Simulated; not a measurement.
# F6KVCs2, PBE: a self-consistent calculation at fixed positions

Program: an electronic-structure code (development build), plane waves with its own PAW datasets. The cell matches entry 1534152 of the Crystallography Open Database, at 1.033 times its volume per atom.

## Input

Lengths are in Å, energies in eV and positions fractional. Keys for the starting density, mixing and convergence are left out.

```yaml
crystal:
  lattice:
    - [0.0, 4.572541, 4.572541]
    - [4.572541, 0.0, 4.572541]
    - [4.572541, 4.572541, 0.0]
  atoms:
    - { symbol: F, position: [0.785, 0.215, 0.215] }
    - { symbol: F, position: [0.215, 0.785, 0.215] }
    - { symbol: F, position: [0.215, 0.785, 0.785] }
    - { symbol: F, position: [0.785, 0.215, 0.785] }
    - { symbol: F, position: [0.215, 0.215, 0.785] }
    - { symbol: F, position: [0.785, 0.785, 0.215] }
    - { symbol: K, position: [0.5, 0.5, 0.5] }
    - { symbol: V, position: [0.0, 0.0, 0.0] }
    - { symbol: Cs, position: [0.25, 0.25, 0.25] }
    - { symbol: Cs, position: [0.75, 0.75, 0.75] }
kpoints:
  mp_grid: { grid: [4, 4, 4], shift: [0.0, 0.0, 0.0] }
magnetization:
  spin_polarized: false
scf:
  occupations: { method: methfessel_paxton, width: 0.1539 }
  lower_state_search: "off"
hamiltonian:
  pseudopotentials: { kind: paw }
  xc: pbe
basis:
  ecutwfc: 420
```

## Result

- Free energy: -20653.2159 eV per cell, -2065.3216 eV per atom (its zero depends on the PAW datasets)
- Energy extrapolated to zero smearing: -20653.1891 eV per cell
- Valence electrons: 82
- k-points at the start of the run: 8
- Spin: not polarised

Electrons near each atom are the smooth valence density's integral over a sphere (radii in Å: F 0.96, K 1.40, V 1.40, Cs 1.40). The spheres may overlap, only waves up to 11 Å⁻¹ are summed, and the values aren't ionic charges.

| Atom | Electrons |
|---|---|
| F 1 | 6.71 |
| F 2 | 6.71 |
| F 3 | 6.71 |
| F 4 | 6.71 |
| F 5 | 6.71 |
| F 6 | 6.71 |
| K 7 | 7.88 |
| V 8 | 12.79 |
| Cs 9 | 6.69 |
| Cs 10 | 6.69 |

Long-wave Fourier components of the smooth valence density, as its integral over the cell times exp(-iG·r), in electrons:

| h k l | d, Å | Re | Im |
|---|---|---|---|
| 0 0 1 | 5.280 | 12.3 | 0.00 |
| 0 1 0 | 5.280 | 12.3 | 0.00 |
| 1 0 0 | 5.280 | 12.3 | 0.00 |
| 1 1 1 | 5.280 | 12.3 | 0.00 |
| 0 1 1 | 4.572 | 20.2 | 0.00 |
| 1 0 1 | 4.572 | 20.2 | 0.00 |
| 1 1 0 | 4.572 | 20.2 | 0.00 |
| 0 1 -1 | 3.233 | 11.6 | 0.00 |
| 1 0 -1 | 3.233 | 11.6 | 0.00 |
| 1 1 2 | 3.233 | 11.6 | 0.00 |
| 1 2 1 | 3.233 | 11.6 | 0.00 |
| 1 -1 0 | 3.233 | 11.6 | 0.00 |
| 2 1 1 | 3.233 | 11.6 | 0.00 |
| 0 1 2 | 2.757 | 1.19 | 0.00 |

This state isn't known to be the ground state.
